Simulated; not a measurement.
# Co2C2O6, LDA: a self-consistent calculation at fixed positions

Program: an electronic-structure code (development build), plane waves with its own PAW datasets. The cell is a known structure type with other elements put in, at an estimated volume. It was generated, and needn't be a real material.

## Input

Lengths are in Å, energies in eV and positions fractional. Keys for the starting density, mixing and convergence are left out.

```yaml
crystal:
  lattice:
    - [4.68974034, 0.0, 0.0]
    - [-2.34486967, 4.06144072, 0.0]
    - [-2.34486967, 1.35381357, 5.12247968]
  atoms:
    - { symbol: Co, position: [0.0, 0.0, 0.0] }
    - { symbol: Co, position: [0.5, 0.5, 0.5] }
    - { symbol: C, position: [0.25, 0.75, 0.75] }
    - { symbol: C, position: [0.75, 0.25, 0.25] }
    - { symbol: O, position: [0.51975, 0.75, 0.75] }
    - { symbol: O, position: [0.25, 0.01975, 0.75] }
    - { symbol: O, position: [0.98025, 0.48025, 0.75] }
    - { symbol: O, position: [0.48025, 0.25, 0.25] }
    - { symbol: O, position: [0.75, 0.98025, 0.25] }
    - { symbol: O, position: [0.01975, 0.51975, 0.25] }
kpoints:
  mp_grid: { grid: [5, 5, 4], shift: [0.5, 0.5, 0.0] }
magnetization:
  spin_polarized: false
scf:
  occupations: { method: fermi_dirac }
hamiltonian:
  pseudopotentials: { kind: paw }
  xc: lda
basis:
  ecutwfc: 420
```

## Result

- Free energy: -13936.7198 eV per cell, -1393.6720 eV per atom (its zero depends on the PAW datasets)
- Energy extrapolated to zero smearing: -13936.5557 eV per cell
- Valence electrons: 78
- k-points at the start of the run: 33
- Spin: not polarised

Electrons near each atom are the smooth valence density's integral over a sphere (radii in Å: Co 1.39, C 1.06, O 0.95). The spheres may overlap, only waves up to 11 Å⁻¹ are summed, and the values aren't ionic charges.

| Atom | Electrons |
|---|---|
| Co 1 | 16.38 |
| Co 2 | 16.38 |
| C 3 | 6.20 |
| C 4 | 6.20 |
| O 5 | 5.93 |
| O 6 | 5.93 |
| O 7 | 5.93 |
| O 8 | 5.93 |
| O 9 | 5.93 |
| O 10 | 5.93 |

Long-wave Fourier components of the smooth valence density, as its integral over the cell times exp(-iG·r), in electrons:

| h k l | d, Å | Re | Im |
|---|---|---|---|
| 0 1 1 | 3.591 | 15.0 | 0.00 |
| 1 0 -1 | 3.591 | 15.0 | 0.00 |
| 1 -1 0 | 3.591 | 15.0 | 0.00 |
| 0 1 -1 | 2.791 | 34.0 | 0.00 |
| 1 0 1 | 2.791 | 34.0 | 0.00 |
| 1 -1 -2 | 2.791 | 34.0 | 0.00 |
| 0 0 2 | 2.561 | -3.97 | 0.00 |
| 1 1 0 | 2.345 | 15.7 | 0.00 |
| 1 -2 -1 | 2.345 | 15.7 | 0.00 |
| 2 -1 -1 | 2.345 | 15.7 | 0.00 |
| 1 1 1 | 2.132 | 14.5 | 0.00 |
| 1 1 -1 | 2.132 | -14.5 | 0.00 |
| 1 -2 0 | 2.132 | 14.5 | 0.00 |
| 1 -2 -2 | 2.132 | -14.5 | 0.00 |

This state isn't known to be the ground state.
